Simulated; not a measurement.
# Ce4Rh4Bi4, a composed functional: a self-consistent calculation at fixed positions

Program: an electronic-structure code (development build), plane waves with its own PAW datasets. The cell is a known structure type with other elements put in, at an estimated volume. It was generated, and needn't be a real material.

## Input

Lengths are in Å, energies in eV and positions fractional. Keys for the starting density, mixing and convergence are left out.

```yaml
crystal:
  lattice:
    - [7.68081727, 0.0, 0.0]
    - [0.0, 4.78628189, 0.0]
    - [0.0, 0.0, 8.15168371]
  atoms:
    - { symbol: Ce, position: [0.0117, 0.25, 0.7002] }
    - { symbol: Ce, position: [0.4883, 0.75, 0.2002] }
    - { symbol: Ce, position: [0.5117, 0.25, 0.7998] }
    - { symbol: Ce, position: [0.9883, 0.75, 0.2998] }
    - { symbol: Rh, position: [0.3032, 0.25, 0.4171] }
    - { symbol: Rh, position: [0.1968, 0.75, 0.9171] }
    - { symbol: Rh, position: [0.8032, 0.25, 0.0829] }
    - { symbol: Rh, position: [0.6968, 0.75, 0.5829] }
    - { symbol: Bi, position: [0.1892, 0.25, 0.0897] }
    - { symbol: Bi, position: [0.3108, 0.75, 0.5897] }
    - { symbol: Bi, position: [0.6892, 0.25, 0.4103] }
    - { symbol: Bi, position: [0.8108, 0.75, 0.9103] }
kpoints:
  mp_grid: { grid: [3, 4, 3], shift: [0.0, 0.5, 0.5] }
magnetization:
  spin_polarized: false
scf:
  occupations: { method: fermi_dirac }
  lower_state_search: "off"
hamiltonian:
  pseudopotentials: { kind: paw }
  xc: { exchange: pbe, correlation: lda }
basis:
  ecutwfc: 420
```

## Result

- Free energy: -102366.3526 eV per cell, -8530.5294 eV per atom (its zero depends on the PAW datasets)
- Energy extrapolated to zero smearing: -102365.9150 eV per cell
- Valence electrons: 176
- k-points at the start of the run: 8
- Spin: not polarised

Electrons near each atom are the smooth valence density's integral over a sphere (radii in Å: Ce 1.40, Rh 1.40, Bi 1.40). The spheres may overlap, only waves up to 11 Å⁻¹ are summed, and the values aren't ionic charges.

| Atom | Electrons |
|---|---|
| Ce 1 | 9.32 |
| Ce 2 | 9.32 |
| Ce 3 | 9.32 |
| Ce 4 | 9.32 |
| Rh 5 | 16.24 |
| Rh 6 | 16.24 |
| Rh 7 | 16.24 |
| Rh 8 | 16.24 |
| Bi 9 | 13.07 |
| Bi 10 | 13.07 |
| Bi 11 | 13.07 |
| Bi 12 | 13.07 |

Long-wave Fourier components of the smooth valence density, as its integral over the cell times exp(-iG·r), in electrons:

| h k l | d, Å | Re | Im |
|---|---|---|---|
| 1 0 1 | 5.590 | 21.5 | 0.00 |
| 1 0 -1 | 5.590 | 21.5 | 0.00 |
| 0 1 1 | 4.127 | -22.4 | 0.00 |
| 0 1 -1 | 4.127 | 22.4 | 0.00 |
| 0 0 2 | 4.076 | 22.2 | 0.00 |
| 2 0 0 | 3.840 | -43.4 | 0.00 |
| 1 1 1 | 3.636 | 11.4 | 0.00 |
| 1 1 -1 | 3.636 | 11.4 | 0.00 |
| 1 -1 1 | 3.636 | -11.4 | 0.00 |
| 1 -1 -1 | 3.636 | -11.4 | 0.00 |
| 1 0 2 | 3.600 | 7.56 | 0.00 |
| 1 0 -2 | 3.600 | -7.56 | 0.00 |
| 2 0 1 | 3.474 | 4.47 | 0.00 |
| 2 0 -1 | 3.474 | -4.47 | 0.00 |

This state isn't known to be the ground state.
